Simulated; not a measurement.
# HoSi2Mn2, r2SCAN: a self-consistent calculation at fixed positions

Program: an electronic-structure code (development build), plane waves with its own PAW datasets. The cell is strained, with displaced atoms. It was generated, and needn't be a real material.

## Input

Lengths are in Å, energies in eV and positions fractional. Keys for the starting density, mixing and convergence are left out.

```yaml
crystal:
  lattice:
    - [-0.00213, 3.888291, 0.127624]
    - [3.88407, -0.00213, 0.044841]
    - [1.881182, 1.772915, -5.212169]
  atoms:
    - { symbol: Ho, position: [0.017827, 0.005338, 0.963969] }
    - { symbol: Si, position: [0.367962, 0.364436, 0.27485] }
    - { symbol: Si, position: [0.610945, 0.581005, 0.771736] }
    - { symbol: Mn, position: [0.722193, 0.233195, 0.502299] }
    - { symbol: Mn, position: [0.266002, 0.699598, 0.492787] }
kpoints:
  mp_grid: { grid: [5, 5, 4], shift: [0.0, 0.5, 0.0] }
magnetization:
  spin_polarized: false
scf:
  occupations: { method: fermi_dirac, width: 0.0103 }
  lower_state_search: standard
hamiltonian:
  pseudopotentials: { kind: paw }
  xc: r2scan
basis:
  ecutwfc: 500
```

## Result

- Free energy: -20414.1664 eV per cell, -4082.8333 eV per atom (its zero depends on the PAW datasets)
- Energy extrapolated to zero smearing: -20414.1597 eV per cell
- Valence electrons: 59
- k-points at the start of the run: 51
- Spin: not polarised

Electrons near each atom are the smooth valence density's integral over a sphere (radii in Å: Ho 1.40, Si 1.40, Mn 1.40). The spheres may overlap, only waves up to 11 Å⁻¹ are summed, and the values aren't ionic charges.

| Atom | Electrons |
|---|---|
| Ho 1 | 18.93 |
| Si 2 | 4.13 |
| Si 3 | 3.74 |
| Mn 4 | 14.97 |
| Mn 5 | 15.01 |

Long-wave Fourier components of the smooth valence density, as the integral over the cell of the density times exp(-iG·r), in electrons:

| h k l | d, Å | Re | Im |
|---|---|---|---|
| 0 0 1 | 5.289 | -9.23 | 3.60 |
| 1 0 0 | 3.724 | 9.48 | -2.03 |
| 0 1 0 | 3.673 | 10.2 | -1.51 |
| 0 1 1 | 3.619 | 15.9 | 3.58 |
| 1 0 1 | 3.570 | 15.2 | 2.06 |
| 1 -1 0 | 2.748 | -4.50 | 2.15 |
| 1 1 1 | 2.743 | -4.70 | -4.01 |
| 1 0 -1 | 2.699 | 16.2 | -3.84 |
| 0 0 2 | 2.644 | 28.6 | 6.48 |
| 0 1 -1 | 2.641 | 14.2 | -2.59 |
| 0 1 2 | 2.581 | 9.02 | 3.98 |
| 1 0 2 | 2.530 | 10.6 | 3.62 |
| 1 1 0 | 2.499 | 29.5 | 2.87 |
| 1 -1 -1 | 2.469 | 28.1 | -6.77 |

This state isn't known to be the ground state. Spin polarisation was switched off, and a magnetic state may lie much lower.
